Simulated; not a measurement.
# NiSbHo, PBE: a self-consistent calculation at fixed positions

Program: an electronic-structure code (development build), plane waves with its own PAW datasets. The cell matches entry 1537832 of the Crystallography Open Database, at 1.040 times its volume per atom.

## Input

Lengths are in Å, energies in eV and positions fractional. Keys for the starting density, mixing and convergence are left out.

```yaml
crystal:
  lattice:
    - [0.0, 3.18620303, 3.18620303]
    - [3.18620303, 0.0, 3.18620303]
    - [3.18620303, 3.18620303, 0.0]
  atoms:
    - { symbol: Ni, position: [0.25, 0.25, 0.25] }
    - { symbol: Sb, position: [0.0, 0.0, 0.0] }
    - { symbol: Ho, position: [0.5, 0.5, 0.5] }
kpoints:
  mp_grid: { grid: [5, 5, 5], shift: [0.0, 0.0, 0.0] }
magnetization:
  spin_polarized: true
scf:
  occupations: { method: gaussian, width: 0.0455 }
hamiltonian:
  pseudopotentials: { kind: paw }
  xc: pbe
basis:
  ecutwfc: 420
```

## Result

- Free energy: -23645.8875 eV per cell, -7881.9625 eV per atom (its zero depends on the PAW datasets)
- Energy extrapolated to zero smearing: -23645.8843 eV per cell
- Valence electrons: 54
- k-points at the start of the run: 63 (the crystal's symmetry wasn't imposed)
- Spin: collinear
- Total spin moment of the cell: about 3.9 μB

Electrons near each atom are the smooth valence density's integral over a sphere (radii in Å: Ni 1.38, Sb 1.40, Ho 1.40). The spheres may overlap, only waves up to 11 Å⁻¹ are summed, and the values aren't ionic charges. The spin moments are the program's own, from other spheres that don't overlap.

| Atom | Electrons | Spin moment, μB |
|---|---|---|
| Ni 1 | 17.73 | 0.11 |
| Sb 2 | 13.24 | 0.01 |
| Ho 3 | 18.95 | 3.75 |

Long-wave Fourier components of the smooth valence density, as its integral over the cell times exp(-iG·r), in electrons:

| h k l | d, Å | Re | Im |
|---|---|---|---|
| 0 0 1 | 3.679 | -4.90 | -14.9 |
| 0 1 0 | 3.679 | -4.90 | -14.9 |
| 1 0 0 | 3.679 | -4.90 | -14.9 |
| 1 1 1 | 3.679 | -4.90 | 14.9 |
| 0 1 1 | 3.186 | 9.31 | -0.01 |
| 1 0 1 | 3.186 | 9.31 | 0.01 |
| 1 1 0 | 3.186 | 9.31 | -0.01 |
| 1 2 1 | 2.253 | 28.8 | 0.00 |
| 2 1 1 | 2.253 | 28.8 | 0.00 |
| 0 1 -1 | 2.253 | 28.8 | 0.00 |
| 1 0 -1 | 2.253 | 28.8 | 0.00 |
| 1 1 2 | 2.253 | 28.8 | 0.00 |
| 1 -1 0 | 2.253 | 28.8 | 0.00 |
| 0 1 2 | 1.921 | -3.33 | 10.1 |

This state isn't known to be the ground state. An open f shell has many self-consistent states, and a run often ends in a higher one.
